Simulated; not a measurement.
# TlO2Cs2, PBE: a self-consistent calculation at fixed positions

Program: an electronic-structure code (development build), plane waves with its own PAW datasets. The cell is a known structure type with other elements put in, at an estimated volume. It was generated, and needn't be a real material.

## Input

Lengths are in Å, energies in eV and positions fractional. Keys for the starting density, mixing and convergence are left out.

```yaml
crystal:
  lattice:
    - [0.0, 4.169661, 0.0]
    - [4.169661, 0.0, 0.0]
    - [2.08483, 2.08483, -7.172239]
  atoms:
    - { symbol: Tl, position: [0.0, 0.0, 0.0] }
    - { symbol: O, position: [0.1387, 0.1387, 0.7226] }
    - { symbol: O, position: [0.8613, 0.8613, 0.2774] }
    - { symbol: Cs, position: [0.333, 0.333, 0.334] }
    - { symbol: Cs, position: [0.667, 0.667, 0.666] }
kpoints:
  mp_grid: { grid: [5, 5, 3], shift: [0.0, 0.0, 0.0] }
magnetization:
  spin_polarized: false
scf:
  occupations: { method: fermi_dirac }
  lower_state_search: "off"
hamiltonian:
  pseudopotentials: { kind: paw }
  xc: pbe
basis:
  ecutwfc: 420
```

## Result

- Free energy: -23919.1358 eV per cell, -4783.8272 eV per atom (its zero depends on the PAW datasets)
- Energy extrapolated to zero smearing: -23919.0983 eV per cell
- Valence electrons: 43
- k-points at the start of the run: 24
- Spin: not polarised

Electrons near each atom are the smooth valence density's integral over a sphere (radii in Å: Tl 1.40, O 0.95, Cs 1.40). The spheres may overlap, only waves up to 11 Å⁻¹ are summed, and the values aren't ionic charges.

| Atom | Electrons |
|---|---|
| Tl 1 | 11.56 |
| O 2 | 5.59 |
| O 3 | 5.59 |
| Cs 4 | 6.74 |
| Cs 5 | 6.74 |

Long-wave Fourier components of the smooth valence density, as its integral over the cell times exp(-iG·r), in electrons:

| h k l | d, Å | Re | Im |
|---|---|---|---|
| 0 0 1 | 7.172 | 2.07 | 0.00 |
| 0 1 0 | 4.004 | 10.8 | 0.00 |
| 0 1 1 | 4.004 | 10.8 | 0.00 |
| 1 0 0 | 4.004 | 10.8 | 0.00 |
| 1 0 1 | 4.004 | 10.8 | 0.00 |
| 0 0 2 | 3.586 | -5.51 | 0.00 |
| 0 1 -1 | 3.143 | 5.65 | 0.00 |
| 1 0 -1 | 3.143 | 5.65 | 0.00 |
| 0 1 2 | 3.143 | 5.65 | 0.00 |
| 1 0 2 | 3.143 | 5.65 | 0.00 |
| 1 1 1 | 2.948 | 21.5 | 0.00 |
| 1 -1 0 | 2.948 | 21.5 | 0.00 |
| 1 1 0 | 2.727 | 2.28 | 0.00 |
| 1 1 2 | 2.727 | 2.28 | 0.00 |

This state isn't known to be the ground state.
